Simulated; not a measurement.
# K4Ag2Sb2, PBEsol: a self-consistent calculation at fixed positions

Program: an electronic-structure code (development build), plane waves with its own PAW datasets. The cell is strained, with displaced atoms. It was generated, and needn't be a real material.

## Input

Lengths are in Å, energies in eV and positions fractional. Keys for the starting density, mixing and convergence are left out.

```yaml
crystal:
  lattice:
    - [5.249658, 4.017657, -0.006232]
    - [5.172307, -3.920245, 0.088791]
    - [-0.049662, 0.071984, -6.278601]
  atoms:
    - { symbol: K, position: [0.68501, 0.971617, 0.774084] }
    - { symbol: K, position: [0.283578, 0.026361, 0.246917] }
    - { symbol: K, position: [0.971896, 0.651915, 0.273801] }
    - { symbol: K, position: [0.033909, 0.300578, 0.732183] }
    - { symbol: Ag, position: [0.482381, 0.482524, 0.998123] }
    - { symbol: Ag, position: [0.521061, 0.50209, 0.495687] }
    - { symbol: Sb, position: [0.242227, 0.769981, 0.749554] }
    - { symbol: Sb, position: [0.779526, 0.253791, 0.24896] }
kpoints:
  mp_grid: { grid: [3, 3, 3], shift: [0.5, 0.0, 0.0] }
magnetization:
  spin_polarized: false
scf:
  occupations: { method: fermi_dirac }
  lower_state_search: "off"
hamiltonian:
  pseudopotentials: { kind: paw }
  xc: pbesol
basis:
  ecutwfc: 420
```

## Result

- Free energy: -33927.3984 eV per cell, -4240.9248 eV per atom (its zero depends on the PAW datasets)
- Energy extrapolated to zero smearing: -33927.3979 eV per cell
- Valence electrons: 104
- k-points at the start of the run: 14
- Spin: not polarised

Electrons near each atom are the smooth valence density's integral over a sphere (radii in Å: K 1.40, Ag 1.40, Sb 1.40). The spheres may overlap, only waves up to 11 Å⁻¹ are summed, and the values aren't ionic charges.

| Atom | Electrons |
|---|---|
| K 1 | 7.84 |
| K 2 | 7.85 |
| K 3 | 7.86 |
| K 4 | 7.85 |
| Ag 5 | 18.08 |
| Ag 6 | 18.15 |
| Sb 7 | 13.22 |
| Sb 8 | 13.28 |

Long-wave Fourier components of the smooth valence density, as the integral over the cell of the density times exp(-iG·r), in electrons:

| h k l | d, Å | Re | Im |
|---|---|---|---|
| 1 0 0 | 6.373 | -20.8 | -0.56 |
| 0 0 1 | 6.277 | -0.62 | -0.31 |
| 0 1 0 | 6.255 | -24.7 | -2.66 |
| 1 1 0 | 5.210 | 41.8 | -4.15 |
| 0 1 -1 | 4.495 | 15.9 | -5.63 |
| 1 0 1 | 4.492 | 11.2 | -5.53 |
| 1 0 -1 | 4.452 | -15.4 | -0.36 |
| 0 1 1 | 4.369 | -11.8 | 1.59 |
| 1 1 -1 | 4.041 | 3.10 | 5.94 |
| 1 1 1 | 3.977 | -2.50 | 6.10 |
| 1 -1 0 | 3.968 | 3.01 | -1.50 |
| 1 -1 1 | 3.390 | -17.8 | 3.09 |
| 1 -1 -1 | 3.318 | 18.1 | 1.90 |
| 2 1 0 | 3.205 | -37.1 | -3.78 |

This state isn't known to be the ground state.
